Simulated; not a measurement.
# In5CoEr, PBE +U: a self-consistent calculation at fixed positions

Program: an electronic-structure code (development build), plane waves with its own PAW datasets. The cell is a known structure type with other elements put in, at an estimated volume. It was generated, and needn't be a real material.

## Input

Lengths are in Å, energies in eV and positions fractional. Keys for the starting density, mixing and convergence are left out.

```yaml
crystal:
  lattice:
    - [4.5094542, 0.0, 0.0]
    - [0.0, 4.5094542, 0.0]
    - [0.0, 0.0, 7.34980588]
  atoms:
    - { symbol: In, position: [0.0, 0.5, 0.3051] }
    - { symbol: In, position: [0.5, 0.0, 0.3051] }
    - { symbol: In, position: [0.0, 0.5, 0.6949] }
    - { symbol: In, position: [0.5, 0.0, 0.6949] }
    - { symbol: Co, position: [0.0, 0.0, 0.5], spin: 3.0 }
    - { symbol: In, position: [0.5, 0.5, 0.0] }
    - { symbol: Er, position: [0.0, 0.0, 0.0], spin: -3.0 }
kpoints:
  mp_grid: { grid: [4, 4, 3], shift: [0.0, 0.0, 0.5] }
magnetization:
  spin_polarized: true
scf:
  occupations: { method: fermi_dirac, width: 0.0354 }
hamiltonian:
  pseudopotentials: { kind: paw }
  xc: pbe
  hubbard:
    projectors: all-electron-ortho-atomic
    sites: [{ species: Er, l: f, u: 6.57, j: 0.81 }]
basis:
  ecutwfc: 420
```

## Result

- Free energy: -45204.3380 eV per cell, -6457.7626 eV per atom (its zero depends on the PAW datasets)
- Energy extrapolated to zero smearing: -45204.3290 eV per cell
- Valence electrons: 104
- k-points at the start of the run: 26 (the crystal's symmetry wasn't imposed)
- Spin: collinear
- Total spin moment of the cell: about -3.1 μB

Electrons near each atom are the smooth valence density's integral over a sphere (radii in Å: In 1.40, Co 1.39, Er 1.40). The spheres may overlap, only waves up to 11 Å⁻¹ are summed, and the values aren't ionic charges. The spin moments are the program's own, from other spheres that don't overlap.

| Atom | Electrons | Spin moment, μB |
|---|---|---|
| In 1 | 11.59 | 0.00 |
| In 2 | 11.59 | 0.00 |
| In 3 | 11.59 | 0.00 |
| In 4 | 11.59 | 0.00 |
| Co 5 | 16.70 | 0.02 |
| In 6 | 11.55 | 0.00 |
| Er 7 | 19.88 | -3.06 |

Eigenvalues of the Hubbard occupation matrices (spin up; spin down):

- Er 7 4f: 0.00 0.01 0.01 1.00 1.00 1.00 1.00; 1.00 1.00 1.00 1.00 1.00 1.00 1.00

Long-wave Fourier components of the smooth valence density, as its integral over the cell times exp(-iG·r), in electrons:

| h k l | d, Å | Re | Im |
|---|---|---|---|
| 0 0 1 | 7.350 | -0.15 | 0.00 |
| 0 1 0 | 4.510 | 22.6 | 0.00 |
| 1 0 0 | 4.510 | 22.6 | 0.00 |
| 0 1 1 | 3.844 | -6.73 | 0.00 |
| 0 1 -1 | 3.844 | -6.73 | 0.00 |
| 1 0 1 | 3.844 | -6.73 | 0.00 |
| 1 0 -1 | 3.844 | -6.73 | 0.00 |
| 0 0 2 | 3.675 | 11.7 | 0.00 |
| 1 1 0 | 3.189 | 3.99 | 0.00 |
| 1 -1 0 | 3.189 | 3.98 | 0.00 |
| 1 1 1 | 2.925 | 19.0 | 0.00 |
| 1 1 -1 | 2.925 | 19.0 | 0.00 |
| 1 -1 1 | 2.925 | 19.0 | 0.00 |
| 1 -1 -1 | 2.925 | 19.0 | 0.00 |

This state isn't known to be the ground state. An open f shell has many self-consistent states, and a run often ends in a higher one.
